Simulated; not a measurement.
# SbN, a composed functional: a self-consistent calculation at fixed positions

Program: an electronic-structure code (development build), plane waves with its own PAW datasets. The cell is a known structure type with other elements put in, at an estimated volume. It was generated, and needn't be a real material.

## Input

Lengths are in Å, energies in eV and positions fractional. Keys for the starting density, mixing and convergence are left out.

```yaml
crystal:
  lattice:
    - [0.0, 2.674006, 2.674006]
    - [2.674006, 0.0, 2.674006]
    - [2.674006, 2.674006, 0.0]
  atoms:
    - { symbol: Sb, position: [0.0, 0.0, 0.0] }
    - { symbol: "N", position: [0.5, 0.5, 0.5] }
kpoints:
  mp_grid: { grid: [6, 6, 6], shift: [0.0, 0.0, 0.0] }
magnetization:
  spin_polarized: false
scf:
  occupations: { method: cold, width: 0.0137 }
  lower_state_search: "off"
hamiltonian:
  pseudopotentials: { kind: paw }
  xc: { exchange: pbe, correlation: pbe }
basis:
  ecutwfc: 420
```

## Result

- Free energy: -6866.3019 eV per cell, -3433.1510 eV per atom (its zero depends on the PAW datasets)
- Energy extrapolated to zero smearing: -6866.3019 eV per cell
- Valence electrons: 20
- k-points at the start of the run: 16
- Spin: not polarised

Electrons near each atom are the smooth valence density's integral over a sphere (radii in Å: Sb 1.40, N 1.02). The spheres may overlap, only waves up to 11 Å⁻¹ are summed, and the values aren't ionic charges.

| Atom | Electrons |
|---|---|
| Sb 1 | 12.70 |
| N 2 | 4.44 |

Long-wave Fourier components of the smooth valence density, as its integral over the cell times exp(-iG·r), in electrons:

| h k l | d, Å | Re | Im |
|---|---|---|---|
| 0 0 1 | 3.088 | 5.52 | 0.00 |
| 0 1 0 | 3.088 | 5.52 | 0.00 |
| 1 0 0 | 3.088 | 5.52 | 0.00 |
| 1 1 1 | 3.088 | 5.52 | 0.00 |
| 0 1 1 | 2.674 | 11.0 | 0.00 |
| 1 0 1 | 2.674 | 11.0 | 0.00 |
| 1 1 0 | 2.674 | 11.0 | 0.00 |
| 0 1 -1 | 1.891 | 7.22 | 0.00 |
| 1 0 -1 | 1.891 | 7.22 | 0.00 |
| 1 1 2 | 1.891 | 7.22 | 0.00 |
| 1 2 1 | 1.891 | 7.22 | 0.00 |
| 1 -1 0 | 1.891 | 7.22 | 0.00 |
| 2 1 1 | 1.891 | 7.22 | 0.00 |
| 0 1 2 | 1.613 | 3.27 | 0.00 |

This state isn't known to be the ground state.
